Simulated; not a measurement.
# O6Li6Te, PBE: a self-consistent calculation at fixed positions

Program: an electronic-structure code (development build), plane waves with its own PAW datasets. The cell is strained, with displaced atoms. It was generated, and needn't be a real material.

## Input

Lengths are in Å, energies in eV and positions fractional. Keys for the starting density, mixing and convergence are left out.

```yaml
crystal:
  lattice:
    - [3.967417, 2.255835, 2.278426]
    - [-4.071695, 2.186084, 2.524996]
    - [-0.112545, -4.530515, 2.488964]
  atoms:
    - { symbol: O, position: [0.950334, 0.220335, 0.324209] }
    - { symbol: O, position: [0.314898, 0.938516, 0.21849] }
    - { symbol: O, position: [0.218263, 0.3231, 0.932819] }
    - { symbol: O, position: [0.038751, 0.785993, 0.69236] }
    - { symbol: O, position: [0.663818, 0.070971, 0.77601] }
    - { symbol: O, position: [0.765921, 0.680046, 0.077936] }
    - { symbol: Li, position: [0.593166, 0.297225, 0.103496] }
    - { symbol: Li, position: [0.083762, 0.606089, 0.285495] }
    - { symbol: Li, position: [0.291866, 0.095778, 0.577117] }
    - { symbol: Li, position: [0.409537, 0.704328, 0.91229] }
    - { symbol: Li, position: [0.93229, 0.423931, 0.712176] }
    - { symbol: Li, position: [0.712442, 0.912647, 0.404495] }
    - { symbol: Te, position: [0.998188, 0.999496, 0.990148] }
kpoints:
  mp_grid: { grid: [4, 4, 4], shift: [0.0, 0.5, 0.0] }
magnetization:
  spin_polarized: false
scf:
  occupations: { method: fermi_dirac }
  lower_state_search: "off"
hamiltonian:
  pseudopotentials: { kind: paw }
  xc: pbe
basis:
  ecutwfc: 420
```

## Result

- Free energy: -11620.8221 eV per cell, -893.9094 eV per atom (its zero depends on the PAW datasets)
- Energy extrapolated to zero smearing: -11620.8221 eV per cell
- Valence electrons: 70
- k-points at the start of the run: 32
- Spin: not polarised

Electrons near each atom are the smooth valence density's integral over a sphere (radii in Å: O 0.95, Li 1.40, Te 1.40). The spheres may overlap, only waves up to 11 Å⁻¹ are summed, and the values aren't ionic charges.

| Atom | Electrons |
|---|---|
| O 1 | 5.70 |
| O 2 | 5.77 |
| O 3 | 5.77 |
| O 4 | 5.80 |
| O 5 | 5.71 |
| O 6 | 5.74 |
| Li 7 | 3.34 |
| Li 8 | 3.45 |
| Li 9 | 3.36 |
| Li 10 | 3.44 |
| Li 11 | 3.59 |
| Li 12 | 3.42 |
| Te 13 | 15.22 |

Long-wave Fourier components of the smooth valence density, as its integral over the cell times exp(-iG·r), in electrons:

| h k l | d, Å | Re | Im |
|---|---|---|---|
| 0 1 0 | 5.089 | 18.9 | -0.03 |
| 0 0 1 | 5.011 | 18.9 | 0.23 |
| 1 0 0 | 4.873 | 18.7 | 0.14 |
| 1 -1 0 | 4.014 | 6.73 | -0.37 |
| 1 0 -1 | 3.953 | 4.94 | -1.10 |
| 0 1 -1 | 3.898 | 4.28 | 0.14 |
| 0 1 1 | 3.314 | 3.78 | 1.13 |
| 1 -1 -1 | 3.218 | 14.6 | 0.05 |
| 1 1 0 | 3.172 | 2.42 | 0.16 |
| 1 0 1 | 3.164 | 3.23 | 0.34 |
| 1 -1 1 | 3.054 | 13.9 | 0.22 |
| 1 1 -1 | 3.034 | 16.5 | -0.01 |
| 0 2 0 | 2.544 | 0.77 | -0.15 |
| 1 -2 0 | 2.506 | -5.76 | -1.50 |

This state isn't known to be the ground state.
